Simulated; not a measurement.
# PrAu2Si2, PBE: a self-consistent calculation at fixed positions

Program: an electronic-structure code (development build), plane waves with its own PAW datasets. The cell is a known structure type with other elements put in, then strained and with its atoms displaced. It was generated, and needn't be a real material.

## Input

Lengths are in Å, energies in eV and positions fractional. Keys for the starting density, mixing and convergence are left out.

```yaml
crystal:
  lattice:
    - [-0.035036, 4.373176, -0.016295]
    - [4.310216, -0.035036, -0.038432]
    - [2.183675, 2.188609, -5.067167]
  atoms:
    - { symbol: Pr, position: [0.023587, 0.021587, 0.077043] }
    - { symbol: Au, position: [0.710179, 0.236426, 0.561472] }
    - { symbol: Au, position: [0.246491, 0.7405, 0.552155] }
    - { symbol: Si, position: [0.393914, 0.355847, 0.253364] }
    - { symbol: Si, position: [0.649618, 0.713562, 0.623737] }
kpoints:
  mp_grid: { grid: [5, 5, 4], shift: [0.5, 0.0, 0.5] }
magnetization:
  spin_polarized: false
scf:
  occupations: { method: fermi_dirac }
  lower_state_search: "off"
hamiltonian:
  pseudopotentials: { kind: paw }
  xc: pbe
basis:
  ecutwfc: 420
```

## Result

- Free energy: -34502.6442 eV per cell, -6900.5288 eV per atom (its zero depends on the PAW datasets)
- Energy extrapolated to zero smearing: -34502.4332 eV per cell
- Valence electrons: 59
- k-points at the start of the run: 50
- Spin: not polarised

Electrons near each atom are the smooth valence density's integral over a sphere (radii in Å: Pr 1.40, Au 1.40, Si 1.40). The spheres may overlap, only waves up to 11 Å⁻¹ are summed, and the values aren't ionic charges.

| Atom | Electrons |
|---|---|
| Pr 1 | 10.48 |
| Au 2 | 18.36 |
| Au 3 | 18.43 |
| Si 4 | 3.33 |
| Si 5 | 5.35 |

Long-wave Fourier components of the smooth valence density, as its integral over the cell times exp(-iG·r), in electrons:

| h k l | d, Å | Re | Im |
|---|---|---|---|
| 0 0 1 | 5.039 | -23.2 | 5.91 |
| 1 0 1 | 4.023 | 7.19 | -5.65 |
| 1 0 0 | 4.000 | 1.75 | -1.18 |
| 0 1 1 | 3.989 | 4.18 | -5.17 |
| 0 1 0 | 3.937 | 6.36 | -0.64 |
| 1 -1 0 | 3.095 | -15.8 | -1.35 |
| 1 1 1 | 3.045 | -17.1 | -0.33 |
| 1 0 2 | 2.674 | 2.06 | -2.54 |
| 0 1 2 | 2.673 | 2.37 | -2.78 |
| 1 0 -1 | 2.654 | 8.04 | 2.29 |
| 1 -1 -1 | 2.646 | 22.6 | 10.4 |
| 1 -1 1 | 2.628 | 22.6 | -8.58 |
| 1 1 2 | 2.627 | 18.7 | -14.4 |
| 0 1 -1 | 2.626 | 4.47 | 0.34 |

This state isn't known to be the ground state.
